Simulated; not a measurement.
# F6SnCu, r2SCAN: a self-consistent calculation at fixed positions

Program: an electronic-structure code (development build), plane waves with its own PAW datasets. The cell is strained, with displaced atoms. It was generated, and needn't be a real material.

## Input

Lengths are in Å, energies in eV and positions fractional. Keys for the starting density, mixing and convergence are left out.

```yaml
crystal:
  lattice:
    - [3.025617, 1.502391, 4.31426]
    - [-2.245613, 4.549536, -0.017731]
    - [-2.45922, 1.48894, 4.282638]
  atoms:
    - { symbol: F, position: [0.742637, 0.273209, 0.103842] }
    - { symbol: F, position: [0.238431, 0.728515, 0.892291] }
    - { symbol: F, position: [0.720782, 0.600527, 0.554359] }
    - { symbol: F, position: [0.280662, 0.397621, 0.463824] }
    - { symbol: Sn, position: [0.510353, 0.492931, 0.980844] }
    - { symbol: Cu, position: [0.983221, 0.98777, 0.990341] }
    - { symbol: F, position: [0.249607, 0.144814, 0.102391] }
    - { symbol: F, position: [0.746139, 0.845166, 0.874859] }
kpoints:
  mp_grid: { grid: [4, 4, 5], shift: [0.0, 0.5, 0.5] }
magnetization:
  spin_polarized: false
scf:
  occupations: { method: fermi_dirac }
  lower_state_search: "off"
hamiltonian:
  pseudopotentials: { kind: paw }
  xc: r2scan
basis:
  ecutwfc: 500
```

## Result

- Free energy: -17528.0323 eV per cell, -2191.0040 eV per atom (its zero depends on the PAW datasets)
- Energy extrapolated to zero smearing: -17527.9435 eV per cell
- Valence electrons: 75
- k-points at the start of the run: 40
- Spin: not polarised

Electrons near each atom are the smooth valence density's integral over a sphere (radii in Å: F 0.96, Sn 1.40, Cu 1.40). The spheres may overlap, only waves up to 11 Å⁻¹ are summed, and the values aren't ionic charges.

| Atom | Electrons |
|---|---|
| F 1 | 6.83 |
| F 2 | 6.76 |
| F 3 | 6.90 |
| F 4 | 6.75 |
| Sn 5 | 13.86 |
| Cu 6 | 18.36 |
| F 7 | 6.79 |
| F 8 | 6.82 |

Long-wave Fourier components of the smooth valence density, as its integral over the cell times exp(-iG·r), in electrons:

| h k l | d, Å | Re | Im |
|---|---|---|---|
| 1 0 0 | 4.641 | 3.63 | 2.35 |
| 0 1 0 | 4.304 | 1.58 | 0.96 |
| 1 0 1 | 4.298 | 4.27 | 2.06 |
| 0 1 1 | 4.178 | 3.64 | 0.05 |
| 0 0 1 | 3.863 | 32.0 | 3.52 |
| 1 -1 0 | 3.723 | 31.3 | -1.62 |
| 1 1 1 | 3.709 | 28.6 | 3.34 |
| 1 1 0 | 2.787 | 18.4 | 2.53 |
| 2 0 1 | 2.731 | 15.4 | 1.14 |
| 1 -1 -1 | 2.724 | 14.6 | -3.89 |
| 1 -1 1 | 2.639 | 8.97 | 1.11 |
| 1 1 2 | 2.576 | 5.30 | 5.31 |
| 0 2 1 | 2.535 | 5.55 | 3.19 |
| 1 0 -1 | 2.406 | 11.1 | 1.40 |

This state isn't known to be the ground state.
